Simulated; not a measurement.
# MgCa, PBE: a self-consistent calculation at fixed positions

Program: an electronic-structure code (development build), plane waves with its own PAW datasets. The cell is a known structure type with other elements put in, then strained and with its atoms displaced. It was generated, and needn't be a real material.

## Input

Lengths are in Å, energies in eV and positions fractional. Keys for the starting density, mixing and convergence are left out.

```yaml
crystal:
  lattice:
    - [3.907621, 0.046584, 0.066866]
    - [0.046584, 3.783907, -0.119374]
    - [0.066866, -0.119374, 3.904343]
  atoms:
    - { symbol: Mg, position: [0.017458, 0.974775, 0.012559] }
    - { symbol: Ca, position: [0.41753, 0.423779, 0.560842] }
kpoints:
  mp_grid: { grid: [5, 5, 5], shift: [0.5, 0.5, 0.5] }
magnetization:
  spin_polarized: false
scf:
  occupations: { method: methfessel_paxton, width: 0.0395 }
  lower_state_search: "off"
hamiltonian:
  pseudopotentials: { kind: paw }
  xc: pbe
basis:
  ecutwfc: 420
```

## Result

- Free energy: -3740.4071 eV per cell, -1870.2036 eV per atom (its zero depends on the PAW datasets)
- Energy extrapolated to zero smearing: -3740.4072 eV per cell
- Valence electrons: 20
- k-points at the start of the run: 63
- Spin: not polarised

Electrons near each atom are the smooth valence density's integral over a sphere (radii in Å: Mg 1.40, Ca 1.40). The spheres may overlap, only waves up to 11 Å⁻¹ are summed, and the values aren't ionic charges.

| Atom | Electrons |
|---|---|
| Mg 1 | 8.91 |
| Ca 2 | 8.45 |

Long-wave Fourier components of the smooth valence density, as its integral over the cell times exp(-iG·r), in electrons:

| h k l | d, Å | Re | Im |
|---|---|---|---|
| 1 0 0 | 3.905 | 2.00 | -4.22 |
| 0 0 1 | 3.897 | 1.64 | 1.89 |
| 0 1 0 | 3.778 | 1.87 | -1.81 |
| 1 0 1 | 2.808 | 11.9 | -0.58 |
| 0 1 -1 | 2.801 | 10.1 | 5.56 |
| 1 1 0 | 2.751 | 9.57 | 4.67 |
| 1 0 -1 | 2.711 | 9.89 | 3.79 |
| 1 -1 0 | 2.681 | 11.5 | -1.59 |
| 0 1 1 | 2.631 | 11.5 | 1.01 |
| 1 -1 1 | 2.283 | 1.72 | -0.64 |
| 1 1 -1 | 2.270 | 5.26 | -3.45 |
| 1 1 1 | 2.226 | 2.64 | -2.61 |
| 1 -1 -1 | 2.141 | 2.20 | -2.75 |
| 2 0 0 | 1.952 | 7.34 | 1.76 |

This state isn't known to be the ground state.
